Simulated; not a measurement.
# Sr2Mn2O6, r2SCAN: a self-consistent calculation at fixed positions

Program: an electronic-structure code (development build), plane waves with its own PAW datasets. The cell is a known structure type with other elements put in, at an estimated volume. It was generated, and needn't be a real material.

## Input

Lengths are in Å, energies in eV and positions fractional. Keys for the starting density, mixing and convergence are left out.

```yaml
crystal:
  lattice:
    - [3.87357209, 0.01075796, 3.8627564]
    - [0.01078682, 3.86276636, 0.0]
    - [3.85199844, -0.01075796, -3.8627564]
  atoms:
    - { symbol: Sr, position: [0.0, 0.0, 0.0], spin: 0.0 }
    - { symbol: Sr, position: [0.5, 0.0, 0.5], spin: 0.0 }
    - { symbol: Mn, position: [0.488, 0.488, 0.0], spin: 4.5 }
    - { symbol: Mn, position: [0.988, 0.488, 0.5], spin: -4.5 }
    - { symbol: O, position: [0.26555, 0.5116, 0.24605], spin: 0.0 }
    - { symbol: O, position: [0.76555, 0.5116, 0.74605], spin: 0.0 }
    - { symbol: O, position: [0.26555, 0.5116, 0.75395], spin: 0.0 }
    - { symbol: O, position: [0.76555, 0.5116, 0.25395], spin: 0.0 }
    - { symbol: O, position: [0.0116, 0.0195, 0.5], spin: 0.0 }
    - { symbol: O, position: [0.5116, 0.0195, 0.0], spin: 0.0 }
kpoints:
  mp_grid: { grid: [4, 5, 4], shift: [0.5, 0.0, 0.5] }
magnetization:
  spin_polarized: true
scf:
  occupations: { method: fermi_dirac, width: 0.0375 }
hamiltonian:
  pseudopotentials: { kind: paw }
  xc: r2scan
basis:
  ecutwfc: 500
```

## Result

- Free energy: -18339.8199 eV per cell, -1833.9820 eV per atom (its zero depends on the PAW datasets)
- Energy extrapolated to zero smearing: -18339.8199 eV per cell
- Valence electrons: 86
- k-points at the start of the run: 20
- Spin: collinear
- Total spin moment of the cell: about 0.0 μB

Electrons near each atom are the smooth valence density's integral over a sphere (radii in Å: Sr 1.40, Mn 1.40, O 0.95). The spheres may overlap, only waves up to 11 Å⁻¹ are summed, and the values aren't ionic charges. The spin moments are the program's own, from other spheres that don't overlap.

| Atom | Electrons | Spin moment, μB |
|---|---|---|
| Sr 1 | 8.05 | 0.00 |
| Sr 2 | 8.05 | 0.00 |
| Mn 3 | 15.70 | 2.34 |
| Mn 4 | 15.70 | -2.34 |
| O 5 | 5.74 | 0.05 |
| O 6 | 5.74 | -0.05 |
| O 7 | 5.74 | 0.05 |
| O 8 | 5.74 | -0.05 |
| O 9 | 5.74 | -0.06 |
| O 10 | 5.74 | 0.06 |

Long-wave Fourier components of the smooth valence density, as its integral over the cell times exp(-iG·r), in electrons:

| h k l | d, Å | Re | Im |
|---|---|---|---|
| 1 0 1 | 3.863 | -21.2 | -1.53 |
| 1 0 -1 | 3.863 | -21.2 | -1.53 |
| 0 1 0 | 3.863 | -21.2 | -1.53 |
| 2 0 0 | 2.735 | 18.9 | 5.05 |
| 1 1 -1 | 2.735 | 18.9 | 5.06 |
| 1 1 1 | 2.735 | 18.9 | 5.06 |
| 0 0 2 | 2.728 | 18.8 | 0.00 |
| 1 -1 1 | 2.728 | 18.8 | 0.00 |
| 1 -1 -1 | 2.728 | 18.8 | 0.00 |
| 2 1 0 | 2.236 | 10.1 | -9.44 |
| 0 1 -2 | 2.228 | 10.3 | -3.17 |
| 0 1 2 | 2.228 | 10.3 | -3.17 |
| 2 -1 0 | 2.228 | 10.3 | -3.17 |
| 2 0 2 | 1.931 | 35.3 | -0.95 |

This state isn't known to be the ground state.
